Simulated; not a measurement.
# Mn3Hg6, PBE: a self-consistent calculation at fixed positions

Program: an electronic-structure code (development build), plane waves with its own PAW datasets. The cell is a known structure type with other elements put in, then strained and with its atoms displaced. It was generated, and needn't be a real material.

## Input

Lengths are in Å, energies in eV and positions fractional. Keys for the starting density, mixing and convergence are left out.

```yaml
crystal:
  lattice:
    - [3.909688, 6.741527, -0.063693]
    - [-3.577753, 6.549885, 0.078963]
    - [-0.071318, 0.004408, 3.840699]
  atoms:
    - { symbol: Mn, position: [0.600013, 0.386749, 0.497726] }
    - { symbol: Mn, position: [0.395915, 0.997647, 0.512581] }
    - { symbol: Mn, position: [0.994568, 0.603115, 0.490283] }
    - { symbol: Hg, position: [0.007133, 0.008023, 0.500514] }
    - { symbol: Hg, position: [0.32938, 0.337612, 0.006215] }
    - { symbol: Hg, position: [0.67613, 0.670246, 0.000677] }
    - { symbol: Hg, position: [0.259897, 0.750776, 0.995437] }
    - { symbol: Hg, position: [0.742481, 0.004785, 0.004545] }
    - { symbol: Hg, position: [0.002849, 0.263084, 0.998411] }
kpoints:
  mp_grid: { grid: [3, 3, 5], shift: [0.0, 0.0, 0.0] }
magnetization:
  spin_polarized: false
scf:
  occupations: { method: fermi_dirac }
  lower_state_search: "off"
hamiltonian:
  pseudopotentials: { kind: paw }
  xc: pbe
basis:
  ecutwfc: 420
```

## Result

- Free energy: -94566.6913 eV per cell, -10507.4101 eV per atom (its zero depends on the PAW datasets)
- Energy extrapolated to zero smearing: -94566.2867 eV per cell
- Valence electrons: 165
- k-points at the start of the run: 23
- Spin: not polarised

Electrons near each atom are the smooth valence density's integral over a sphere (radii in Å: Mn 1.40, Hg 1.40). The spheres may overlap, only waves up to 11 Å⁻¹ are summed, and the values aren't ionic charges.

| Atom | Electrons |
|---|---|
| Mn 1 | 13.87 |
| Mn 2 | 13.89 |
| Mn 3 | 13.89 |
| Hg 4 | 18.83 |
| Hg 5 | 18.61 |
| Hg 6 | 18.62 |
| Hg 7 | 18.62 |
| Hg 8 | 18.60 |
| Hg 9 | 18.66 |

Long-wave Fourier components of the smooth valence density, as its integral over the cell times exp(-iG·r), in electrons:

| h k l | d, Å | Re | Im |
|---|---|---|---|
| 1 0 0 | 6.660 | 8.99 | -0.63 |
| 1 1 0 | 6.639 | 6.17 | -1.47 |
| 0 1 0 | 6.378 | 8.73 | -1.40 |
| 2 1 0 | 3.896 | 8.71 | -10.3 |
| 0 0 1 | 3.839 | 23.9 | -0.40 |
| 1 -1 0 | 3.738 | 11.3 | 4.57 |
| 1 2 0 | 3.727 | 16.7 | 0.90 |
| 1 0 -1 | 3.372 | -8.46 | 1.23 |
| 0 1 1 | 3.339 | -8.89 | 2.55 |
| 2 0 0 | 3.330 | 1.80 | 0.17 |
| 1 1 1 | 3.329 | -7.46 | 1.04 |
| 2 2 0 | 3.320 | 5.35 | 1.02 |
| 1 1 -1 | 3.318 | -11.2 | 0.17 |
| 1 0 1 | 3.281 | -6.26 | -0.36 |

This state isn't known to be the ground state.
